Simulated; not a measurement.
# BeSe, BLYP: a self-consistent calculation at fixed positions

Program: an electronic-structure code (development build), plane waves with its own PAW datasets. The cell matches entry 9008837 of the Crystallography Open Database, at 1.018 times its volume per atom.

## Input

Lengths are in Å, energies in eV and positions fractional. Keys for the starting density, mixing and convergence are left out.

```yaml
crystal:
  lattice:
    - [0.0, 2.550484, 2.550484]
    - [2.550484, 0.0, 2.550484]
    - [2.550484, 2.550484, 0.0]
  atoms:
    - { symbol: Be, position: [0.0, 0.0, 0.0] }
    - { symbol: Se, position: [0.25, 0.25, 0.25] }
kpoints:
  mp_grid: { grid: [6, 6, 6], shift: [0.0, 0.0, 0.0] }
magnetization:
  spin_polarized: false
scf:
  occupations: { method: fermi_dirac }
  lower_state_search: "off"
hamiltonian:
  pseudopotentials: { kind: paw }
  xc: blyp
basis:
  ecutwfc: 420
```

## Result

- Free energy: -5574.8249 eV per cell, -2787.4124 eV per atom (its zero depends on the PAW datasets)
- Energy extrapolated to zero smearing: -5574.8249 eV per cell
- Valence electrons: 18
- k-points at the start of the run: 16
- Spin: not polarised

Electrons near each atom are the smooth valence density's integral over a sphere (radii in Å: Be 1.31, Se 1.40). The spheres may overlap, only waves up to 11 Å⁻¹ are summed, and the values aren't ionic charges.

| Atom | Electrons |
|---|---|
| Be 1 | 2.23 |
| Se 2 | 15.31 |

Long-wave Fourier components of the smooth valence density, as its integral over the cell times exp(-iG·r), in electrons:

| h k l | d, Å | Re | Im |
|---|---|---|---|
| 0 0 1 | 2.945 | 0.55 | -10.8 |
| 0 1 0 | 2.945 | 0.55 | -10.8 |
| 1 0 0 | 2.945 | 0.55 | -10.8 |
| 1 1 1 | 2.945 | 0.55 | 10.8 |
| 0 1 1 | 2.550 | -9.40 | 0.00 |
| 1 0 1 | 2.550 | -9.40 | 0.00 |
| 1 1 0 | 2.550 | -9.40 | 0.00 |
| 0 1 -1 | 1.804 | 6.96 | 0.00 |
| 1 0 -1 | 1.804 | 6.96 | 0.00 |
| 1 1 2 | 1.804 | 6.96 | 0.00 |
| 1 2 1 | 1.804 | 6.96 | 0.00 |
| 1 -1 0 | 1.804 | 6.96 | 0.00 |
| 2 1 1 | 1.804 | 6.96 | 0.00 |
| 0 1 2 | 1.538 | -0.11 | 5.73 |

This state isn't known to be the ground state.
